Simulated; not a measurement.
# Be2Lu2Sb2, a composed functional: a self-consistent calculation at fixed positions

Program: an electronic-structure code (development build), plane waves with its own PAW datasets. The cell is a known structure type with other elements put in, then strained and with its atoms displaced. It was generated, and needn't be a real material.

## Input

Lengths are in Å, energies in eV and positions fractional. Keys for the starting density, mixing and convergence are left out.

```yaml
crystal:
  lattice:
    - [4.400676, 0.008192, -0.003594]
    - [-2.193243, 3.802115, 0.002992]
    - [-0.005831, 0.002239, 7.12255]
  atoms:
    - { symbol: Be, position: [0.319134, 0.666163, 0.013586] }
    - { symbol: Be, position: [0.664444, 0.321461, 0.502133] }
    - { symbol: Lu, position: [0.970602, 0.985039, 0.159259] }
    - { symbol: Lu, position: [0.031408, 0.019209, 0.670038] }
    - { symbol: Sb, position: [0.315546, 0.660612, 0.401687] }
    - { symbol: Sb, position: [0.621265, 0.287946, 0.888488] }
kpoints:
  mp_grid: { grid: [3, 3, 2], shift: [0, 0, 0] }
magnetization:
  spin_polarized: false
scf:
  occupations: { method: fermi_dirac }
hamiltonian:
  pseudopotentials: { kind: paw }
  xc: { exchange: pbe, correlation: pbe, exx: { coeff: 0.402 } }
basis:
  ecutwfc: 420
```

## Result

The hybrid ran on the mesh above. Its free energy and density were then corrected to a 5×5×3 mesh, by adding the change that a PBE run showed between the two meshes.

- Free energy: -42623.7917 eV per cell, -7103.9653 eV per atom (its zero depends on the PAW datasets)
- Valence electrons: 84
- k-points at the start of the run: 10
- Spin: not polarised

Electrons near each atom are the smooth valence density's integral over a sphere (radii in Å: Be 1.31, Lu 1.40, Sb 1.40). The spheres may overlap, only waves up to 11 Å⁻¹ are summed, and the values aren't ionic charges.

| Atom | Electrons |
|---|---|
| Be 1 | 1.78 |
| Be 2 | 1.77 |
| Lu 3 | 22.94 |
| Lu 4 | 23.00 |
| Sb 5 | 13.27 |
| Sb 6 | 13.31 |

Long-wave Fourier components of the smooth valence density, as its integral over the cell times exp(-iG·r), in electrons:

| h k l | d, Å | Re | Im |
|---|---|---|---|
| 0 0 1 | 7.122 | 0.66 | 1.57 |
| 1 0 0 | 3.816 | 25.3 | -2.72 |
| 0 1 0 | 3.806 | 29.6 | -1.90 |
| 1 -1 0 | 3.804 | 26.3 | -0.16 |
| 0 0 2 | 3.561 | -11.2 | -13.7 |
| 1 0 -1 | 3.365 | 2.44 | 16.4 |
| 1 0 1 | 3.362 | -4.62 | 13.0 |
| 0 1 1 | 3.358 | 17.8 | -8.49 |
| 1 -1 -1 | 3.358 | -11.0 | -10.9 |
| 0 1 -1 | 3.356 | -10.8 | -12.8 |
| 1 -1 1 | 3.353 | 14.5 | -9.48 |
| 1 0 -2 | 2.605 | -18.3 | 34.4 |
| 1 0 2 | 2.602 | -15.4 | -36.3 |
| 1 -1 -2 | 2.602 | -18.2 | 36.2 |

This state isn't known to be the ground state.
